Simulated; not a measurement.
# Br10Pd4Ag2, a composed functional: a self-consistent calculation at fixed positions

Program: an electronic-structure code (development build), plane waves with its own PAW datasets. The cell is a known structure type with other elements put in, at an estimated volume. It was generated, and needn't be a real material.

## Input

Lengths are in Å, energies in eV and positions fractional. Keys for the starting density, mixing and convergence are left out.

```yaml
crystal:
  lattice:
    - [0.0, 6.728196, 0.0]
    - [7.964036, -3.364098, 0.0]
    - [0.78984, 0.0, -7.573337]
  atoms:
    - { symbol: Br, position: [0.47157, 0.1752, 0.5796] }
    - { symbol: Br, position: [0.29637, 0.8248, 0.9204] }
    - { symbol: Br, position: [0.52843, 0.8248, 0.4204] }
    - { symbol: Br, position: [0.70363, 0.1752, 0.0796] }
    - { symbol: Pd, position: [0.33551, 0.20716, 0.93609] }
    - { symbol: Pd, position: [0.12835, 0.79284, 0.56391] }
    - { symbol: Pd, position: [0.66449, 0.79284, 0.06391] }
    - { symbol: Pd, position: [0.87165, 0.20716, 0.43609] }
    - { symbol: Ag, position: [0.5, 0.5, 0.5] }
    - { symbol: Ag, position: [0.0, 0.5, 0.0] }
    - { symbol: Br, position: [0.13548, 0.4411, 0.68109] }
    - { symbol: Br, position: [0.69438, 0.5589, 0.81891] }
    - { symbol: Br, position: [0.86452, 0.5589, 0.31891] }
    - { symbol: Br, position: [0.30562, 0.4411, 0.18109] }
    - { symbol: Br, position: [0.075, 0.0, 0.25] }
    - { symbol: Br, position: [0.925, 0.0, 0.75] }
kpoints:
  mp_grid: { grid: [3, 3, 3], shift: [0.0, 0.5, 0.5] }
magnetization:
  spin_polarized: false
scf:
  occupations: { method: cold, width: 0.035 }
  lower_state_search: "off"
hamiltonian:
  pseudopotentials: { kind: paw }
  xc: { exchange: r2scan, correlation: pbe }
basis:
  ecutwfc: 500
```

## Result

- Free energy: -71072.0531 eV per cell, -4442.0033 eV per atom (its zero depends on the PAW datasets)
- Energy extrapolated to zero smearing: -71072.0541 eV per cell
- Valence electrons: 180
- k-points at the start of the run: 10
- Spin: not polarised

Electrons near each atom are the smooth valence density's integral over a sphere (radii in Å: Br 1.40, Pd 1.40, Ag 1.40). The spheres may overlap, only waves up to 11 Å⁻¹ are summed, and the values aren't ionic charges.

| Atom | Electrons |
|---|---|
| Br 1 | 6.00 |
| Br 2 | 6.00 |
| Br 3 | 6.00 |
| Br 4 | 6.00 |
| Pd 5 | 16.76 |
| Pd 6 | 16.76 |
| Pd 7 | 16.76 |
| Pd 8 | 16.76 |
| Ag 9 | 17.93 |
| Ag 10 | 17.93 |
| Br 11 | 6.07 |
| Br 12 | 6.07 |
| Br 13 | 6.07 |
| Br 14 | 6.07 |
| Br 15 | 5.96 |
| Br 16 | 5.96 |

Long-wave Fourier components of the smooth valence density, as its integral over the cell times exp(-iG·r), in electrons:

| h k l | d, Å | Re | Im |
|---|---|---|---|
| 0 1 0 | 7.921 | -17.1 | 0.00 |
| 1 0 0 | 6.193 | 4.99 | 0.00 |
| 1 -1 0 | 6.193 | 4.99 | 0.00 |
| 1 0 1 | 4.892 | 18.3 | 0.00 |
| 1 -1 -1 | 4.892 | -18.3 | 0.00 |
| 1 0 -1 | 4.702 | -16.8 | 0.00 |
| 1 -1 1 | 4.702 | 16.8 | 0.00 |
| 1 1 0 | 4.154 | -1.40 | 0.00 |
| 1 -2 0 | 4.154 | -1.40 | 0.00 |
| 0 2 0 | 3.961 | -6.83 | 0.00 |
| 0 0 2 | 3.787 | 56.5 | 0.00 |
| 1 1 1 | 3.774 | -70.1 | 0.00 |
| 1 -2 -1 | 3.774 | 70.1 | 0.00 |
| 0 1 2 | 3.563 | 7.67 | 0.00 |

This state isn't known to be the ground state.
